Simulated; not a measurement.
# Cm2Cl6, PBE: a self-consistent calculation at fixed positions

Program: an electronic-structure code (development build), plane waves with its own PAW datasets. The cell is strained, with displaced atoms. It was generated, and needn't be a real material.

## Input

Lengths are in Å, energies in eV and positions fractional. Keys for the starting density, mixing and convergence are left out.

```yaml
crystal:
  lattice:
    - [3.781775, 6.372604, -0.048873]
    - [-3.698996, 6.324812, -0.094215]
    - [0.025733, -0.046883, 4.138267]
  atoms:
    - { symbol: Cm, position: [0.342574, 0.323711, 0.237485] }
    - { symbol: Cm, position: [0.67264, 0.665633, 0.742416] }
    - { symbol: Cl, position: [0.394881, 0.918157, 0.236407] }
    - { symbol: Cl, position: [0.081704, 0.31461, 0.734388] }
    - { symbol: Cl, position: [0.7054, 0.37537, 0.239755] }
    - { symbol: Cl, position: [0.612627, 0.080022, 0.755337] }
    - { symbol: Cl, position: [0.907828, 0.697942, 0.262087] }
    - { symbol: Cl, position: [0.297838, 0.607252, 0.764445] }
kpoints:
  mp_grid: { grid: [3, 3, 4], shift: [0.0, 0.5, 0.0] }
magnetization:
  spin_polarized: false
scf:
  occupations: { method: fermi_dirac }
  lower_state_search: "off"
hamiltonian:
  pseudopotentials: { kind: paw }
  xc: pbe
basis:
  ecutwfc: 420
```

## Result

- Free energy: -38871.8973 eV per cell, -4858.9872 eV per atom (its zero depends on the PAW datasets)
- Energy extrapolated to zero smearing: -38871.1211 eV per cell
- Valence electrons: 78
- k-points at the start of the run: 19
- Spin: not polarised

Electrons near each atom are the smooth valence density's integral over a sphere (radii in Å: Cm 1.40, Cl 1.28). The spheres may overlap, only waves up to 11 Å⁻¹ are summed, and the values aren't ionic charges.

| Atom | Electrons |
|---|---|
| Cm 1 | 15.33 |
| Cm 2 | 15.32 |
| Cl 3 | 6.24 |
| Cl 4 | 6.24 |
| Cl 5 | 6.22 |
| Cl 6 | 6.25 |
| Cl 7 | 6.24 |
| Cl 8 | 6.23 |

Long-wave Fourier components of the smooth valence density, as its integral over the cell times exp(-iG·r), in electrons:

| h k l | d, Å | Re | Im |
|---|---|---|---|
| 1 0 0 | 6.482 | -17.9 | 1.33 |
| 0 1 0 | 6.408 | -17.1 | -0.75 |
| 1 1 0 | 6.347 | -19.2 | 0.82 |
| 0 0 1 | 4.137 | 0.88 | 0.02 |
| 1 -1 0 | 3.740 | 12.1 | -1.27 |
| 2 1 0 | 3.704 | 13.8 | -1.51 |
| 1 2 0 | 3.662 | 12.8 | -0.35 |
| 0 1 -1 | 3.511 | 13.0 | 0.24 |
| 1 1 -1 | 3.502 | -10.9 | 1.52 |
| 1 0 -1 | 3.489 | 10.2 | -2.47 |
| 1 0 1 | 3.486 | -13.1 | -0.32 |
| 0 1 1 | 3.441 | -12.6 | -2.20 |
| 1 1 1 | 3.430 | 12.3 | 0.75 |
| 2 0 0 | 3.241 | -11.1 | 1.24 |

This state isn't known to be the ground state.
